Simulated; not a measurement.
# Nd2Rh4, PBE +U: a self-consistent calculation at fixed positions

Program: an electronic-structure code (development build), plane waves with its own PAW datasets. The cell matches entry 2310888 of the Crystallography Open Database, at 0.982 times its volume per atom.

## Input

Lengths are in Å, energies in eV and positions fractional. Keys for the starting density, mixing and convergence are left out.

```yaml
crystal:
  lattice:
    - [0.0, 3.75934863, 3.75934863]
    - [3.75934863, 0.0, 3.75934863]
    - [3.75934863, 3.75934863, 0.0]
  atoms:
    - { symbol: Nd, position: [0.0, 0.0, 0.0] }
    - { symbol: Nd, position: [0.25, 0.25, 0.25] }
    - { symbol: Rh, position: [0.625, 0.625, 0.625] }
    - { symbol: Rh, position: [0.125, 0.625, 0.625] }
    - { symbol: Rh, position: [0.625, 0.625, 0.125] }
    - { symbol: Rh, position: [0.625, 0.125, 0.625] }
kpoints:
  mp_grid: { grid: [4, 4, 4], shift: [0.0, 0.0, 0.0] }
magnetization:
  spin_polarized: true
scf:
  occupations: { method: fermi_dirac }
hamiltonian:
  pseudopotentials: { kind: paw }
  xc: pbe
  hubbard:
    projectors: all-electron-ortho-atomic
    sites: [{ species: Nd, l: f, u: 5.8, j: 0.83 }]
basis:
  ecutwfc: 420
```

## Result

- Free energy: -40278.1380 eV per cell, -6713.0230 eV per atom (its zero depends on the PAW datasets)
- Energy extrapolated to zero smearing: -40278.0667 eV per cell
- Valence electrons: 96
- k-points at the start of the run: 36 (the crystal's symmetry wasn't imposed)
- Spin: collinear
- Total spin moment of the cell: about 5.9 μB

Electrons near each atom are the smooth valence density's integral over a sphere (radii in Å: Nd 1.40, Rh 1.40). The spheres may overlap, only waves up to 11 Å⁻¹ are summed, and the values aren't ionic charges. The spin moments are the program's own, from other spheres that don't overlap.

| Atom | Electrons | Spin moment, μB |
|---|---|---|
| Nd 1 | 11.64 | 3.03 |
| Nd 2 | 11.64 | 3.03 |
| Rh 3 | 16.43 | -0.07 |
| Rh 4 | 16.43 | -0.07 |
| Rh 5 | 16.43 | -0.07 |
| Rh 6 | 16.43 | -0.07 |

Long-wave Fourier components of the smooth valence density, as the integral over the cell of the density times exp(-iG·r), in electrons:

| h k l | d, Å | Re | Im |
|---|---|---|---|
| 0 0 1 | 4.341 | -9.75 | 9.74 |
| 0 1 0 | 4.341 | -9.74 | 9.75 |
| 1 0 0 | 4.341 | -9.75 | 9.75 |
| 1 1 1 | 4.341 | -9.75 | -9.75 |
| 0 1 -1 | 2.658 | 10.8 | 0.00 |
| 1 0 -1 | 2.658 | 10.8 | 0.00 |
| 1 1 2 | 2.658 | 10.8 | 0.00 |
| 1 2 1 | 2.658 | 10.8 | 0.00 |
| 1 -1 0 | 2.658 | 10.8 | 0.00 |
| 2 1 1 | 2.658 | 10.8 | 0.00 |
| 0 1 2 | 2.267 | 15.4 | 15.4 |
| 0 2 1 | 2.267 | 15.4 | 15.4 |
| 1 0 2 | 2.267 | 15.4 | 15.4 |
| 1 1 -1 | 2.267 | 15.4 | -15.4 |

This state isn't known to be the ground state. An open f shell has many self-consistent states, and a run often ends in a higher one.
